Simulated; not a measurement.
# W4Sr2, a composed functional: a self-consistent calculation at fixed positions

Program: an electronic-structure code (development build), plane waves with its own PAW datasets. The cell is a known structure type with other elements put in, at an estimated volume. It was generated, and needn't be a real material.

## Input

Lengths are in Å, energies in eV and positions fractional. Keys for the starting density, mixing and convergence are left out.

```yaml
crystal:
  lattice:
    - [0.0, 4.290709, 0.0]
    - [6.925939, -2.145355, 0.0]
    - [0.0, 0.0, -4.429292]
  atoms:
    - { symbol: W, position: [0.0, 0.0, 0.0] }
    - { symbol: W, position: [0.176, 0.352, 0.5] }
    - { symbol: W, position: [0.824, 0.648, 0.5] }
    - { symbol: W, position: [0.5, 0.0, 0.5] }
    - { symbol: Sr, position: [0.351, 0.702, 0.0] }
    - { symbol: Sr, position: [0.649, 0.298, 0.0] }
kpoints:
  mp_grid: { grid: [5, 3, 4], shift: [0.0, 0.5, 0.0] }
magnetization:
  spin_polarized: false
scf:
  occupations: { method: fermi_dirac }
  lower_state_search: "off"
hamiltonian:
  pseudopotentials: { kind: paw }
  xc: { exchange: r2scan, correlation: pbesol }
basis:
  ecutwfc: 500
```

## Result

- Free energy: -48749.5564 eV per cell, -8124.9261 eV per atom (its zero depends on the PAW datasets)
- Energy extrapolated to zero smearing: -48749.4154 eV per cell
- Valence electrons: 76
- k-points at the start of the run: 24
- Spin: not polarised

Electrons near each atom are the smooth valence density's integral over a sphere (radii in Å: W 1.40, Sr 1.40). The spheres may overlap, only waves up to 11 Å⁻¹ are summed, and the values aren't ionic charges.

| Atom | Electrons |
|---|---|
| W 1 | 12.15 |
| W 2 | 12.16 |
| W 3 | 12.16 |
| W 4 | 12.14 |
| Sr 5 | 8.40 |
| Sr 6 | 8.40 |

Long-wave Fourier components of the smooth valence density, as its integral over the cell times exp(-iG·r), in electrons:

| h k l | d, Å | Re | Im |
|---|---|---|---|
| 0 1 0 | 6.926 | 4.84 | 0.00 |
| 0 0 1 | 4.429 | -6.99 | 0.00 |
| 1 0 0 | 4.099 | 1.14 | 0.00 |
| 1 -1 0 | 4.099 | 1.14 | 0.00 |
| 0 1 1 | 3.732 | 7.47 | 0.00 |
| 0 1 -1 | 3.732 | 7.47 | 0.00 |
| 0 2 0 | 3.463 | 3.15 | 0.00 |
| 1 1 0 | 3.143 | -5.82 | 0.00 |
| 1 -2 0 | 3.143 | -5.83 | 0.00 |
| 1 0 1 | 3.008 | 2.52 | 0.00 |
| 1 0 -1 | 3.008 | 2.52 | 0.00 |
| 1 -1 1 | 3.008 | 2.52 | 0.00 |
| 1 -1 -1 | 3.008 | 2.52 | 0.00 |
| 0 2 1 | 2.728 | -3.21 | 0.00 |

This state isn't known to be the ground state.
